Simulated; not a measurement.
# Dy2Ge6, r2SCAN: a self-consistent calculation at fixed positions

Program: an electronic-structure code (development build), plane waves with its own PAW datasets. The cell is strained, with displaced atoms. It was generated, and needn't be a real material.

## Input

Lengths are in Å, energies in eV and positions fractional. Keys for the starting density, mixing and convergence are left out.

```yaml
crystal:
  lattice:
    - [3.969531, 0.023694, 0.010626]
    - [1.924035, -10.067255, -0.042417]
    - [-0.010302, -0.018055, -3.857677]
  atoms:
    - { symbol: Dy, position: [0.385617, 0.162756, 0.719595] }
    - { symbol: Dy, position: [0.632683, 0.817246, 0.243342] }
    - { symbol: Ge, position: [0.004119, 0.932856, 0.737507] }
    - { symbol: Ge, position: [0.017427, 0.078874, 0.213247] }
    - { symbol: Ge, position: [0.796905, 0.378338, 0.720575] }
    - { symbol: Ge, position: [0.172055, 0.613516, 0.262742] }
    - { symbol: Ge, position: [0.663568, 0.609003, 0.82228] }
    - { symbol: Ge, position: [0.379582, 0.41721, 0.262991] }
kpoints:
  mp_grid: { grid: [5, 2, 5], shift: [0.5, 0.0, 0.5] }
magnetization:
  spin_polarized: false
scf:
  occupations: { method: fermi_dirac, width: 0.078 }
  lower_state_search: standard
hamiltonian:
  pseudopotentials: { kind: paw }
  xc: r2scan
basis:
  ecutwfc: 500
```

## Result

- Free energy: -47045.1014 eV per cell, -5880.6377 eV per atom (its zero depends on the PAW datasets)
- Energy extrapolated to zero smearing: -47044.9080 eV per cell
- Valence electrons: 124
- k-points at the start of the run: 26
- Spin: not polarised

Electrons near each atom are the smooth valence density's integral over a sphere (radii in Å: Dy 1.40, Ge 1.40). The spheres may overlap, only waves up to 11 Å⁻¹ are summed, and the values aren't ionic charges.

| Atom | Electrons |
|---|---|
| Dy 1 | 18.05 |
| Dy 2 | 18.01 |
| Ge 3 | 13.25 |
| Ge 4 | 13.28 |
| Ge 5 | 13.16 |
| Ge 6 | 13.55 |
| Ge 7 | 13.13 |
| Ge 8 | 13.44 |

Long-wave Fourier components of the smooth valence density, as its integral over the cell times exp(-iG·r), in electrons:

| h k l | d, Å | Re | Im |
|---|---|---|---|
| 0 1 0 | 10.078 | -0.15 | 1.54 |
| 0 2 0 | 5.039 | 6.72 | -4.71 |
| 1 0 0 | 3.903 | -4.34 | 2.39 |
| 1 1 0 | 3.886 | 0.07 | -1.63 |
| 0 0 1 | 3.857 | 0.50 | -1.24 |
| 0 1 1 | 3.614 | 17.8 | 9.86 |
| 0 1 -1 | 3.591 | -18.9 | 1.17 |
| 1 -1 0 | 3.436 | 28.0 | -3.95 |
| 1 2 0 | 3.400 | -1.31 | -7.84 |
| 0 3 0 | 3.359 | -5.44 | -5.83 |
| 0 2 1 | 3.077 | 4.72 | -6.03 |
| 0 2 -1 | 3.049 | -1.25 | -5.68 |
| 1 -2 0 | 2.845 | 35.5 | -3.98 |
| 1 3 0 | 2.812 | 23.6 | 11.5 |

This state isn't known to be the ground state.
